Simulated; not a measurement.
# Ba12O12, PBE +U: a self-consistent calculation at fixed positions

Program: an electronic-structure code (development build), plane waves with its own PAW datasets. The cell is a crystal's, with a point defect. It was generated, and needn't be a real material.

## Input

Lengths are in Å, energies in eV and positions fractional. Keys for the starting density, mixing and convergence are left out.

```yaml
crystal:
  lattice:
    - [0.0, 5.58147474, 5.58147474]
    - [5.58147474, 0.0, 5.58147474]
    - [8.37221212, 8.37221212, 0.0]
  atoms:
    - { symbol: Ba, position: [0.0, 0.0, 0.0] }
    - { symbol: Ba, position: [0.0, 0.0, 0.333333333] }
    - { symbol: Ba, position: [0.011798102, 0.011798102, 0.658801266] }
    - { symbol: Ba, position: [0.011798102, 0.488201898, 0.007865401] }
    - { symbol: Ba, position: [0.0, 0.5, 0.333333333] }
    - { symbol: Ba, position: [0.011798102, 0.488201898, 0.658801266] }
    - { symbol: Ba, position: [0.488201898, 0.011798102, 0.007865401] }
    - { symbol: Ba, position: [0.5, 0.0, 0.333333333] }
    - { symbol: Ba, position: [0.488201898, 0.011798102, 0.658801266] }
    - { symbol: Ba, position: [0.488201898, 0.488201898, 0.007865401] }
    - { symbol: Ba, position: [0.5, 0.5, 0.333333333] }
    - { symbol: Ba, position: [0.5, 0.5, 0.666666667] }
    - { symbol: O, position: [0.25, 0.25, 0.166666667] }
    - { symbol: O, position: [0.25, 0.25, 0.5] }
    - { symbol: O, position: [0.25, 0.25, 0.833333333] }
    - { symbol: O, position: [0.25, 0.75, 0.166666667] }
    - { symbol: O, position: [0.25, 0.75, 0.5] }
    - { symbol: O, position: [0.25, 0.75, 0.833333333] }
    - { symbol: O, position: [0.75, 0.25, 0.166666667] }
    - { symbol: O, position: [0.75, 0.25, 0.5] }
    - { symbol: O, position: [0.75, 0.25, 0.833333333] }
    - { symbol: O, position: [0.75, 0.75, 0.166666667] }
    - { symbol: O, position: [0.75, 0.75, 0.5] }
    - { symbol: O, position: [0.75, 0.75, 0.833333333], spin: 2.0 }
kpoints:
  mp_grid: { grid: [3, 3, 2], shift: [0.0, 0.0, 0.5] }
magnetization:
  spin_polarized: true
scf:
  occupations: { method: fermi_dirac }
  lower_state_search: "off"
hamiltonian:
  pseudopotentials: { kind: paw }
  xc: pbe
  hubbard:
    projectors: all-electron-ortho-atomic
    sites: [{ species: O, l: p, u_eff: 5.36 }]
basis:
  ecutwfc: 420
total_charge: 1
```

## Result

- Free energy: -78226.8279 eV per cell, -3259.4512 eV per atom (its zero depends on the PAW datasets)
- Valence electrons: 191
- Spin: collinear
- Total spin moment of the cell: about 1.0 μB

Electrons near each atom are the smooth valence density's integral over a sphere (radii in Å: Ba 1.40, O 0.95). The spheres may overlap, only waves up to 11 Å⁻¹ are summed, and the values aren't ionic charges. The spin moments are the program's own, from other spheres that don't overlap.

| Atom | Electrons | Spin moment, μB |
|---|---|---|
| Ba 1 | 7.38 | 0.00 |
| Ba 2 | 7.38 | 0.00 |
| Ba 3 | 7.38 | 0.00 |
| Ba 4 | 7.38 | 0.00 |
| Ba 5 | 7.38 | 0.00 |
| Ba 6 | 7.38 | 0.00 |
| Ba 7 | 7.38 | 0.00 |
| Ba 8 | 7.38 | 0.00 |
| Ba 9 | 7.38 | 0.00 |
| Ba 10 | 7.38 | 0.00 |
| Ba 11 | 7.38 | 0.00 |
| Ba 12 | 7.38 | 0.00 |
| O 13 | 5.68 | 0.01 |
| O 14 | 5.68 | 0.01 |
| O 15 | 5.64 | 0.00 |
| O 16 | 5.64 | 0.00 |
| O 17 | 5.64 | 0.00 |
| O 18 | 5.64 | 0.00 |
| O 19 | 5.64 | 0.00 |
| O 20 | 5.64 | 0.00 |
| O 21 | 5.64 | 0.00 |
| O 22 | 5.64 | 0.00 |
| O 23 | 5.64 | 0.00 |
| O 24 | 5.41 | 0.92 |

Long-wave Fourier components of the smooth valence density, as its integral over the cell times exp(-iG·r), in electrons:

| h k l | d, Å | Re | Im |
|---|---|---|---|
| 0 0 1 | 9.667 | -1.23 | -2.12 |
| 1 1 1 | 6.836 | 1.45 | 2.50 |
| 0 1 1 | 6.445 | 1.37 | -0.79 |
| 1 0 1 | 6.445 | 1.37 | -0.79 |
| 1 0 0 | 6.445 | 0.00 | -3.58 |
| 0 1 0 | 6.445 | 0.00 | -3.58 |
| 1 1 2 | 5.582 | -1.59 | 2.75 |
| 1 1 0 | 5.582 | 0.32 | 0.00 |
| 0 0 2 | 4.834 | 1.65 | -2.86 |
| 0 1 2 | 4.689 | -0.42 | -0.24 |
| 1 0 2 | 4.689 | -0.42 | -0.24 |
| 0 1 -1 | 4.689 | -1.55 | -0.89 |
| 1 0 -1 | 4.689 | -1.55 | -0.89 |
| 1 1 3 | 3.947 | -0.03 | 0.00 |

This state isn't known to be the ground state.
